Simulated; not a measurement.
# Ni6Zr2, a composed functional: a self-consistent calculation at fixed positions

Program: an electronic-structure code (development build), plane waves with its own PAW datasets. The cell is strained, with displaced atoms. It was generated, and needn't be a real material.

## Input

Lengths are in Å, energies in eV and positions fractional. Keys for the starting density, mixing and convergence are left out.

```yaml
crystal:
  lattice:
    - [5.419292, -0.054241, -0.013177]
    - [-2.756621, 4.61182, -0.029377]
    - [-0.010688, -0.033687, 4.361619]
  atoms:
    - { symbol: Ni, position: [0.843754, 0.647791, 0.235278] }
    - { symbol: Ni, position: [0.12175, 0.823466, 0.753006] }
    - { symbol: Ni, position: [0.29977, 0.159361, 0.254944] }
    - { symbol: Ni, position: [0.166954, 0.300763, 0.745339] }
    - { symbol: Ni, position: [0.851626, 0.145646, 0.248139] }
    - { symbol: Ni, position: [0.711455, 0.846399, 0.722294] }
    - { symbol: Zr, position: [0.339559, 0.682434, 0.265306] }
    - { symbol: Zr, position: [0.657391, 0.296194, 0.74507] }
kpoints:
  mp_grid: { grid: [2, 3, 3], shift: [0, 0, 0] }
magnetization:
  spin_polarized: false
scf:
  occupations: { method: fermi_dirac }
hamiltonian:
  pseudopotentials: { kind: paw }
  xc: { preset: r2scan0, exx: 0.146 }
basis:
  ecutwfc: 500
```

## Result

The hybrid ran on the mesh above. Its free energy and density were then corrected to a 4×4×4 mesh, by adding the change that an r2SCAN run showed between the two meshes.

- Free energy: -43452.5739 eV per cell, -5431.5717 eV per atom (its zero depends on the PAW datasets)
- Valence electrons: 132
- k-points at the start of the run: 10
- Spin: not polarised

Electrons near each atom are the smooth valence density's integral over a sphere (radii in Å: Ni 1.38, Zr 1.40). The spheres may overlap, only waves up to 11 Å⁻¹ are summed, and the values aren't ionic charges.

| Atom | Electrons |
|---|---|
| Ni 1 | 17.85 |
| Ni 2 | 17.93 |
| Ni 3 | 17.88 |
| Ni 4 | 17.90 |
| Ni 5 | 17.90 |
| Ni 6 | 17.90 |
| Zr 7 | 10.03 |
| Zr 8 | 10.06 |

Long-wave Fourier components of the smooth valence density, as its integral over the cell times exp(-iG·r), in electrons:

| h k l | d, Å | Re | Im |
|---|---|---|---|
| 1 -1 0 | 4.707 | 17.2 | -2.80 |
| 1 0 0 | 4.624 | 19.7 | 1.42 |
| 0 1 0 | 4.584 | 13.9 | -1.47 |
| 0 0 1 | 4.361 | -2.80 | -0.14 |
| 1 -1 1 | 3.205 | -9.43 | 0.51 |
| 1 -1 -1 | 3.193 | 6.63 | -7.50 |
| 1 0 -1 | 3.192 | -5.60 | -2.08 |
| 0 1 -1 | 3.184 | 9.00 | -3.21 |
| 1 0 1 | 3.153 | 9.57 | 1.64 |
| 0 1 1 | 3.135 | -12.6 | 2.27 |
| 2 -1 0 | 2.709 | -11.6 | -6.84 |
| 1 -2 0 | 2.685 | -13.6 | 10.6 |
| 1 1 0 | 2.639 | -15.1 | 3.36 |
| 2 -2 0 | 2.353 | -36.6 | 5.29 |

This state isn't known to be the ground state.
